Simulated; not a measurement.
# Os2Te2, PBE0: a self-consistent calculation at fixed positions

Program: an electronic-structure code (development build), plane waves with its own PAW datasets. The cell is a known structure type with other elements put in, at an estimated volume. It was generated, and needn't be a real material.

## Input

Lengths are in Å, energies in eV and positions fractional. Keys for the starting density, mixing and convergence are left out.

```yaml
crystal:
  lattice:
    - [4.476169, 0.0, 0.0]
    - [-2.238084, 3.87648, 0.0]
    - [0.0, 0.0, 7.291028]
  atoms:
    - { symbol: Os, position: [0.3333, 0.6667, 0.0] }
    - { symbol: Os, position: [0.6666, 0.3333, 0.5] }
    - { symbol: Te, position: [0.3333, 0.6667, 0.37] }
    - { symbol: Te, position: [0.6666, 0.3333, 0.87] }
kpoints:
  mp_grid: { grid: [3, 3, 2], shift: [0, 0, 0] }
magnetization:
  spin_polarized: false
scf:
  occupations: { method: methfessel_paxton, width: 0.0207 }
hamiltonian:
  pseudopotentials: { kind: paw }
  xc: pbe0
basis:
  ecutwfc: 420
```

## Result

The hybrid ran on the mesh above. Its free energy and density were then corrected to a 5×5×3 mesh, by adding the change that a PBE run showed between the two meshes.

- Free energy: -36727.7808 eV per cell, -9181.9452 eV per atom (its zero depends on the PAW datasets)
- Valence electrons: 64
- k-points at the start of the run: 8
- Spin: not polarised

Electrons near each atom are the smooth valence density's integral over a sphere (radii in Å: Os 1.40, Te 1.40). The spheres may overlap, only waves up to 11 Å⁻¹ are summed, and the values aren't ionic charges.

| Atom | Electrons |
|---|---|
| Os 1 | 14.56 |
| Os 2 | 14.56 |
| Te 3 | 14.06 |
| Te 4 | 14.06 |

Long-wave Fourier components of the smooth valence density, as its integral over the cell times exp(-iG·r), in electrons:

| h k l | d, Å | Re | Im |
|---|---|---|---|
| 0 1 0 | 3.877 | -22.4 | 0.00 |
| 1 0 0 | 3.877 | -22.4 | -0.01 |
| 1 -1 0 | 3.877 | -22.4 | -0.01 |
| 0 0 2 | 3.646 | 20.2 | 21.5 |
| 0 1 1 | 3.423 | 13.0 | 5.46 |
| 0 1 -1 | 3.423 | -13.0 | 5.46 |
| 1 0 1 | 3.423 | -13.0 | -5.46 |
| 1 0 -1 | 3.423 | 13.0 | -5.45 |
| 1 -1 1 | 3.423 | 13.0 | 5.46 |
| 1 -1 -1 | 3.423 | -13.0 | 5.45 |
| 0 1 2 | 2.656 | -7.39 | -8.25 |
| 0 1 -2 | 2.656 | -7.39 | 8.25 |
| 1 0 2 | 2.656 | -7.39 | -8.26 |
| 1 0 -2 | 2.656 | -7.40 | 8.26 |

This state isn't known to be the ground state.
